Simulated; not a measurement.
# K2PbS2P8, LDA: a self-consistent calculation at fixed positions

Program: an electronic-structure code (development build), plane waves with its own PAW datasets. The cell is a known structure type with other elements put in, then strained and with its atoms displaced. It was generated, and needn't be a real material.

## Input

Lengths are in Å, energies in eV and positions fractional. Keys for the starting density, mixing and convergence are left out.

```yaml
crystal:
  lattice:
    - [3.101812, 5.285362, -0.11445]
    - [-2.978113, 5.213944, -0.054778]
    - [-0.116729, -3.623377, 7.625561]
  atoms:
    - { symbol: K, position: [0.801369, 0.793304, 0.396068] }
    - { symbol: K, position: [0.204945, 0.197035, 0.605789] }
    - { symbol: Pb, position: [0.996205, 0.006764, 0.998582] }
    - { symbol: S, position: [0.408814, 0.407855, 0.209987] }
    - { symbol: S, position: [0.594738, 0.597587, 0.788245] }
    - { symbol: P, position: [0.332424, 0.325998, 0.996273] }
    - { symbol: P, position: [0.670878, 0.659793, 0.00242] }
    - { symbol: P, position: [0.725364, 0.282146, 0.283193] }
    - { symbol: P, position: [0.271804, 0.72819, 0.276991] }
    - { symbol: P, position: [0.275224, 0.274149, 0.281441] }
    - { symbol: P, position: [0.712612, 0.721994, 0.71336] }
    - { symbol: P, position: [0.720079, 0.276498, 0.716316] }
    - { symbol: P, position: [0.273269, 0.723857, 0.72042] }
kpoints:
  mp_grid: { grid: [4, 4, 3], shift: [0.5, 0.5, 0.0] }
magnetization:
  spin_polarized: false
scf:
  occupations: { method: fermi_dirac }
  lower_state_search: "off"
hamiltonian:
  pseudopotentials: { kind: paw }
  xc: lda
basis:
  ecutwfc: 420
```

## Result

- Free energy: -22110.4088 eV per cell, -1700.8007 eV per atom (its zero depends on the PAW datasets)
- Energy extrapolated to zero smearing: -22110.3092 eV per cell
- Valence electrons: 84
- k-points at the start of the run: 24
- Spin: not polarised

Electrons near each atom are the smooth valence density's integral over a sphere (radii in Å: K 1.40, Pb 1.40, S 1.32, P 1.39). The spheres may overlap, only waves up to 11 Å⁻¹ are summed, and the values aren't ionic charges.

| Atom | Electrons |
|---|---|
| K 1 | 7.96 |
| K 2 | 7.96 |
| Pb 3 | 12.01 |
| S 4 | 8.65 |
| S 5 | 8.79 |
| P 6 | 5.47 |
| P 7 | 5.46 |
| P 8 | 5.52 |
| P 9 | 5.51 |
| P 10 | 5.19 |
| P 11 | 5.46 |
| P 12 | 5.50 |
| P 13 | 5.46 |

Long-wave Fourier components of the smooth valence density, as its integral over the cell times exp(-iG·r), in electrons:

| h k l | d, Å | Re | Im |
|---|---|---|---|
| 0 0 1 | 7.565 | 5.74 | 0.19 |
| 1 1 -1 | 5.148 | 0.89 | -0.09 |
| 1 0 0 | 5.135 | 0.50 | 0.22 |
| 0 1 0 | 5.076 | 0.56 | -0.33 |
| 1 0 -1 | 4.874 | 5.96 | 0.41 |
| 0 1 -1 | 4.732 | 5.83 | -1.00 |
| 1 1 0 | 4.705 | 6.16 | -0.87 |
| 1 1 -2 | 3.915 | 0.41 | 0.14 |
| 0 1 1 | 3.838 | 0.83 | -0.24 |
| 1 0 1 | 3.816 | 1.04 | -0.31 |
| 0 0 2 | 3.783 | -3.63 | -0.14 |
| 1 0 -2 | 3.509 | 24.7 | -0.10 |
| 0 1 -2 | 3.421 | 23.9 | -0.44 |
| 1 1 1 | 3.379 | 24.1 | -0.11 |

This state isn't known to be the ground state.
